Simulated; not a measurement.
# Nd4Pr4, PBE: a self-consistent calculation at fixed positions

Program: an electronic-structure code (development build), plane waves with its own PAW datasets. The cell is a crystal's, with a point defect. It was generated, and needn't be a real material.

## Input

Lengths are in Å, energies in eV and positions fractional. Keys for the starting density, mixing and convergence are left out.

```yaml
crystal:
  lattice:
    - [4.042613, -0.006892, -4.054375]
    - [-0.002552, 8.193233, 0.011233]
    - [4.037982, 0.004341, 4.049744]
  atoms:
    - { symbol: Nd, position: [0.983381, 0.260181, 0.499706] }
    - { symbol: Nd, position: [0.008297, 0.753443, 0.532515] }
    - { symbol: Nd, position: [0.492508, 0.252523, 0.032907] }
    - { symbol: Pr, position: [0.484048, 0.766402, 0.005132] }
    - { symbol: Pr, position: [0.011479, 0.988676, 0.011847] }
    - { symbol: Pr, position: [0.981072, 0.514524, 0.011611] }
    - { symbol: Nd, position: [0.521026, 0.001971, 0.541098] }
    - { symbol: Pr, position: [0.516274, 0.523585, 0.501396] }
kpoints:
  mp_grid: { grid: [3, 3, 3], shift: [0.5, 0.5, 0.0] }
magnetization:
  spin_polarized: false
scf:
  occupations: { method: fermi_dirac }
  lower_state_search: "off"
hamiltonian:
  pseudopotentials: { kind: paw }
  xc: pbe
basis:
  ecutwfc: 420
```

## Result

- Free energy: -57053.0060 eV per cell, -7131.6257 eV per atom (its zero depends on the PAW datasets)
- Energy extrapolated to zero smearing: -57051.1749 eV per cell
- Valence electrons: 108
- k-points at the start of the run: 14
- Spin: not polarised

Electrons near each atom are the smooth valence density's integral over a sphere (radii in Å: Nd 1.40, Pr 1.40). The spheres may overlap, only waves up to 11 Å⁻¹ are summed, and the values aren't ionic charges.

| Atom | Electrons |
|---|---|
| Nd 1 | 11.56 |
| Nd 2 | 11.61 |
| Nd 3 | 11.55 |
| Pr 4 | 10.51 |
| Pr 5 | 10.48 |
| Pr 6 | 10.47 |
| Nd 7 | 11.59 |
| Pr 8 | 10.47 |

Long-wave Fourier components of the smooth valence density, as its integral over the cell times exp(-iG·r), in electrons:

| h k l | d, Å | Re | Im |
|---|---|---|---|
| 0 1 0 | 8.193 | 1.61 | 2.38 |
| 1 0 0 | 5.725 | 0.04 | 2.03 |
| 0 0 1 | 5.719 | -1.72 | 1.08 |
| 1 -1 0 | 4.698 | -4.04 | -2.88 |
| 0 1 1 | 4.693 | -3.26 | 2.13 |
| 1 1 0 | 4.688 | -0.37 | -0.07 |
| 0 1 -1 | 4.686 | 4.15 | -2.93 |
| 0 2 0 | 4.097 | -2.32 | 0.59 |
| 1 0 -1 | 4.052 | -1.76 | -3.65 |
| 1 0 1 | 4.040 | -2.34 | -2.87 |
| 1 -1 -1 | 3.636 | 1.62 | -2.65 |
| 1 1 -1 | 3.628 | 0.22 | 3.25 |
| 1 -1 1 | 3.625 | 1.20 | -6.87 |
| 1 1 1 | 3.623 | -0.82 | -0.40 |

This state isn't known to be the ground state.
